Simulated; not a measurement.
# IrLiIn2Pd2Tl4, PBE: a self-consistent calculation at fixed positions

Program: an electronic-structure code (development build), plane waves with its own PAW datasets. The cell is a stack of two films. It was generated, and needn't be a real material.

## Input

Lengths are in Å, energies in eV and positions fractional. Keys for the starting density, mixing and convergence are left out.

```yaml
crystal:
  lattice:
    - [5.061896, -0.068778, -0.002221]
    - [-2.489658, 4.433276, 0.003912]
    - [-0.004002, 0.005846, 9.19252]
  atoms:
    - { symbol: Ir, position: [0.173656, 0.487423, 0.217021] }
    - { symbol: Li, position: [0.742546, 0.858075, 0.023553] }
    - { symbol: In, position: [0.744574, 0.863592, 0.30264] }
    - { symbol: In, position: [0.443867, 0.183129, 0.120679] }
    - { symbol: Pd, position: [0.837785, 0.089945, 0.568089] }
    - { symbol: Pd, position: [0.239123, 0.56868, 0.557236] }
    - { symbol: Tl, position: [0.278197, 0.088458, 0.44884] }
    - { symbol: Tl, position: [0.481387, 0.968492, 0.872823] }
    - { symbol: Tl, position: [0.837581, 0.587118, 0.658122] }
    - { symbol: Tl, position: [0.178538, 0.267109, 0.91914] }
kpoints:
  mp_grid: { grid: [4, 4, 2], shift: [0.5, 0.5, 0.5] }
magnetization:
  spin_polarized: false
scf:
  occupations: { method: fermi_dirac }
  lower_state_search: "off"
hamiltonian:
  pseudopotentials: { kind: paw }
  xc: pbe
basis:
  ecutwfc: 420
```

## Result

- Free energy: -83050.8757 eV per cell, -8305.0876 eV per atom (its zero depends on the PAW datasets)
- Energy extrapolated to zero smearing: -83050.7991 eV per cell
- Valence electrons: 134
- k-points at the start of the run: 16
- Spin: not polarised

Electrons near each atom are the smooth valence density's integral over a sphere (radii in Å: Ir 1.40, Li 1.40, In 1.40, Pd 1.40, Tl 1.40). The spheres may overlap, only waves up to 11 Å⁻¹ are summed, and the values aren't ionic charges.

| Atom | Electrons |
|---|---|
| Ir 1 | 15.76 |
| Li 2 | 3.40 |
| In 3 | 11.59 |
| In 4 | 11.74 |
| Pd 5 | 17.72 |
| Pd 6 | 17.76 |
| Tl 7 | 11.52 |
| Tl 8 | 11.53 |
| Tl 9 | 11.60 |
| Tl 10 | 11.57 |

Long-wave Fourier components of the smooth valence density, as its integral over the cell times exp(-iG·r), in electrons:

| h k l | d, Å | Re | Im |
|---|---|---|---|
| 0 0 1 | 9.193 | -19.8 | -2.03 |
| 0 0 2 | 4.596 | 12.1 | -16.1 |
| 0 1 0 | 4.399 | 5.95 | -10.1 |
| 1 -1 0 | 4.396 | -2.08 | 25.6 |
| 1 0 0 | 4.380 | 3.07 | -16.0 |
| 0 1 1 | 3.970 | 1.75 | -9.03 |
| 1 -1 -1 | 3.968 | -1.29 | -4.27 |
| 0 1 -1 | 3.966 | 4.10 | -11.3 |
| 1 -1 1 | 3.964 | 4.65 | -19.4 |
| 1 0 -1 | 3.954 | -8.05 | -10.7 |
| 1 0 1 | 3.954 | -24.8 | -2.78 |
| 0 1 2 | 3.180 | 10.5 | 7.44 |
| 1 -1 -2 | 3.179 | -1.35 | -5.71 |
| 0 1 -2 | 3.176 | 14.0 | -31.3 |

This state isn't known to be the ground state.
